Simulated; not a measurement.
# MgBr2, r2SCAN: a self-consistent calculation at fixed positions

Program: an electronic-structure code (development build), plane waves with its own PAW datasets. The cell is a slab in vacuum. It was generated, and needn't be a real material.

## Input

Lengths are in Å, energies in eV and positions fractional. Keys for the starting density, mixing and convergence are left out.

```yaml
crystal:
  lattice:
    - [3.819196, 0.0, 0.0]
    - [-1.911054, -3.243718, 0.0]
    - [0.0, 0.0, 21.75030895]
  atoms:
    - { symbol: Mg, position: [0.002129, 0.006094, 0.39079905] }
    - { symbol: Br, position: [0.647119, 0.324585, 0.46544812] }
    - { symbol: Br, position: [0.314948, 0.648874, 0.60920095] }
kpoints:
  mp_grid: { grid: [6, 6, 1], shift: [0.0, 0.0, 0.0] }
magnetization:
  spin_polarized: false
scf:
  occupations: { method: fermi_dirac }
  lower_state_search: "off"
hamiltonian:
  pseudopotentials: { kind: paw }
  xc: r2scan
efield:
  axis: 3
  dipole_correction: true
basis:
  ecutwfc: 500
```

## Result

- Free energy: -7512.6564 eV per cell, -2504.2188 eV per atom (its zero depends on the PAW datasets)
- Energy extrapolated to zero smearing: -7512.5969 eV per cell
- Valence electrons: 24
- k-points at the start of the run: 20
- Spin: not polarised

Electrons near each atom are the smooth valence density's integral over a sphere (radii in Å: Mg 1.40, Br 1.40). The spheres may overlap, only waves up to 11 Å⁻¹ are summed, and the values aren't ionic charges.

| Atom | Electrons |
|---|---|
| Mg 1 | 8.68 |
| Br 2 | 6.08 |
| Br 3 | 5.75 |

Long-wave Fourier components of the smooth valence density, as its integral over the cell times exp(-iG·r), in electrons:

| h k l | d, Å | Re | Im |
|---|---|---|---|
| 0 0 1 | 21.750 | -19.7 | -3.32 |
| 0 0 2 | 10.875 | 9.08 | 5.61 |
| 0 0 3 | 7.250 | 2.26 | -6.30 |
| 0 0 4 | 5.438 | -9.29 | 5.33 |
| 0 0 5 | 4.350 | 9.95 | -3.09 |
| 0 0 6 | 3.625 | -5.53 | 0.49 |
| 1 -1 0 | 3.292 | 4.12 | 0.01 |
| 1 0 0 | 3.291 | 3.92 | -0.44 |
| 1 -1 1 | 3.255 | -5.25 | -4.69 |
| 1 -1 -1 | 3.255 | -0.60 | 5.85 |
| 1 0 1 | 3.253 | -0.26 | -5.12 |
| 1 0 -1 | 3.253 | -5.08 | 4.74 |
| 0 1 0 | 3.244 | 3.82 | -0.61 |
| 0 1 1 | 3.208 | -5.13 | -4.36 |

This state isn't known to be the ground state.
